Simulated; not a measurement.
# Dy2P2, PBE: a self-consistent calculation at fixed positions

Program: an electronic-structure code (development build), plane waves with its own PAW datasets. The cell is a slab in vacuum. It was generated, and needn't be a real material.

## Input

Lengths are in Å, energies in eV and positions fractional. Keys for the starting density, mixing and convergence are left out.

```yaml
crystal:
  lattice:
    - [3.989966, 0.0, 0.0]
    - [2.004703, -3.425733, 0.0]
    - [0.0, 0.0, 19.986127]
  atoms:
    - { symbol: Dy, position: [0.244254, 0.158554, 0.109854], spin: 5.0 }
    - { symbol: Dy, position: [0.567093, 0.58251, 0.260532], spin: 5.0 }
    - { symbol: P, position: [0.466373, 0.637303, 0.040555] }
    - { symbol: P, position: [0.91812, 0.948507, 0.200957] }
kpoints:
  mp_grid: { grid: [5, 5, 1], shift: [0.5, 0.0, 0.0] }
magnetization:
  spin_polarized: true
scf:
  occupations: { method: fermi_dirac, width: 0.0428 }
hamiltonian:
  pseudopotentials: { kind: paw }
  xc: pbe
basis:
  ecutwfc: 420
```

## Result

- Free energy: -22723.0525 eV per cell, -5680.7631 eV per atom (its zero depends on the PAW datasets)
- Energy extrapolated to zero smearing: -22723.0146 eV per cell
- Valence electrons: 50
- k-points at the start of the run: 13
- Spin: collinear
- Total spin moment of the cell: about 10.1 μB

Electrons near each atom are the smooth valence density's integral over a sphere (radii in Å: Dy 1.40, P 1.39). The spheres may overlap, only waves up to 11 Å⁻¹ are summed, and the values aren't ionic charges. The spin moments are the program's own, from other spheres that don't overlap.

| Atom | Electrons | Spin moment, μB |
|---|---|---|
| Dy 1 | 18.06 | 4.81 |
| Dy 2 | 18.00 | 4.52 |
| P 3 | 4.51 | 0.24 |
| P 4 | 4.86 | -0.02 |

Long-wave Fourier components of the smooth valence density, as the integral over the cell of the density times exp(-iG·r), in electrons:

| h k l | d, Å | Re | Im |
|---|---|---|---|
| 0 0 1 | 19.986 | 20.2 | -38.1 |
| 0 0 2 | 9.993 | -14.9 | -21.1 |
| 0 0 3 | 6.662 | -5.47 | 1.56 |
| 0 0 4 | 4.997 | 3.79 | -9.88 |
| 0 0 5 | 3.997 | -15.3 | -12.7 |
| 1 1 0 | 3.452 | 0.39 | -18.7 |
| 1 0 0 | 3.444 | -12.2 | -7.43 |
| 0 1 0 | 3.426 | -3.57 | -2.11 |
| 1 1 1 | 3.402 | -21.6 | -9.15 |
| 1 1 -1 | 3.402 | 7.79 | -3.19 |
| 1 0 1 | 3.394 | -2.51 | -0.31 |
| 1 0 -1 | 3.394 | 1.75 | -21.7 |
| 0 1 1 | 3.377 | 6.41 | -1.98 |
| 0 1 -1 | 3.377 | 5.10 | -12.6 |

This state isn't known to be the ground state. An open f shell has many self-consistent states, and a run often ends in a higher one.
